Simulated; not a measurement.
# Ga6NiLu2, r2SCAN: a self-consistent calculation at fixed positions

Program: an electronic-structure code (development build), plane waves with its own PAW datasets. The cell is a known structure type with other elements put in, then strained and with its atoms displaced. It was generated, and needn't be a real material.

## Input

Lengths are in Å, energies in eV and positions fractional. Keys for the starting density, mixing and convergence are left out.

```yaml
crystal:
  lattice:
    - [4.032125, -0.061121, -0.048239]
    - [2.174359, -10.166557, -0.018317]
    - [0.048968, 0.002274, -3.988436]
  atoms:
    - { symbol: Ga, position: [0.706374, 0.59384, 0.477495] }
    - { symbol: Ga, position: [0.286975, 0.408446, 0.492714] }
    - { symbol: Ga, position: [0.080684, 0.854668, 0.490242] }
    - { symbol: Ga, position: [0.904898, 0.125058, 0.495953] }
    - { symbol: Ga, position: [0.456734, 0.145634, 0.976275] }
    - { symbol: Ga, position: [0.553883, 0.865574, 0.994554] }
    - { symbol: Ni, position: [0.469104, 0.005797, 0.489781] }
    - { symbol: Lu, position: [0.203976, 0.638463, 0.982987] }
    - { symbol: Lu, position: [0.810904, 0.348224, 0.022692] }
kpoints:
  mp_grid: { grid: [5, 2, 5], shift: [0.0, 0.5, 0.5] }
magnetization:
  spin_polarized: false
scf:
  occupations: { method: fermi_dirac }
  lower_state_search: "off"
hamiltonian:
  pseudopotentials: { kind: paw }
  xc: r2scan
basis:
  ecutwfc: 500
```

## Result

- Free energy: -58077.2423 eV per cell, -6453.0269 eV per atom (its zero depends on the PAW datasets)
- Energy extrapolated to zero smearing: -58077.1617 eV per cell
- Valence electrons: 146
- k-points at the start of the run: 25
- Spin: not polarised

Electrons near each atom are the smooth valence density's integral over a sphere (radii in Å: Ga 1.40, Ni 1.38, Lu 1.40). The spheres may overlap, only waves up to 11 Å⁻¹ are summed, and the values aren't ionic charges.

| Atom | Electrons |
|---|---|
| Ga 1 | 12.10 |
| Ga 2 | 12.13 |
| Ga 3 | 12.05 |
| Ga 4 | 12.20 |
| Ga 5 | 12.14 |
| Ga 6 | 12.02 |
| Ni 7 | 18.00 |
| Lu 8 | 22.92 |
| Lu 9 | 22.93 |

Long-wave Fourier components of the smooth valence density, as its integral over the cell times exp(-iG·r), in electrons:

| h k l | d, Å | Re | Im |
|---|---|---|---|
| 0 1 0 | 10.132 | -0.34 | -1.23 |
| 0 2 0 | 5.066 | 7.31 | -2.29 |
| 0 0 1 | 3.988 | 3.16 | -2.64 |
| 1 1 0 | 3.976 | 2.03 | 0.76 |
| 1 0 0 | 3.929 | -9.36 | -2.21 |
| 0 1 -1 | 3.713 | -19.8 | -3.12 |
| 0 1 1 | 3.708 | -23.9 | -0.17 |
| 1 2 0 | 3.509 | -30.3 | -1.42 |
| 1 -1 0 | 3.415 | -38.4 | 0.09 |
| 0 3 0 | 3.377 | 18.6 | 1.32 |
| 0 2 -1 | 3.136 | -35.6 | 2.23 |
| 0 2 1 | 3.131 | -26.3 | -0.41 |
| 1 3 0 | 2.903 | -3.54 | -2.84 |
| 1 1 1 | 2.849 | 0.47 | 0.23 |

This state isn't known to be the ground state.
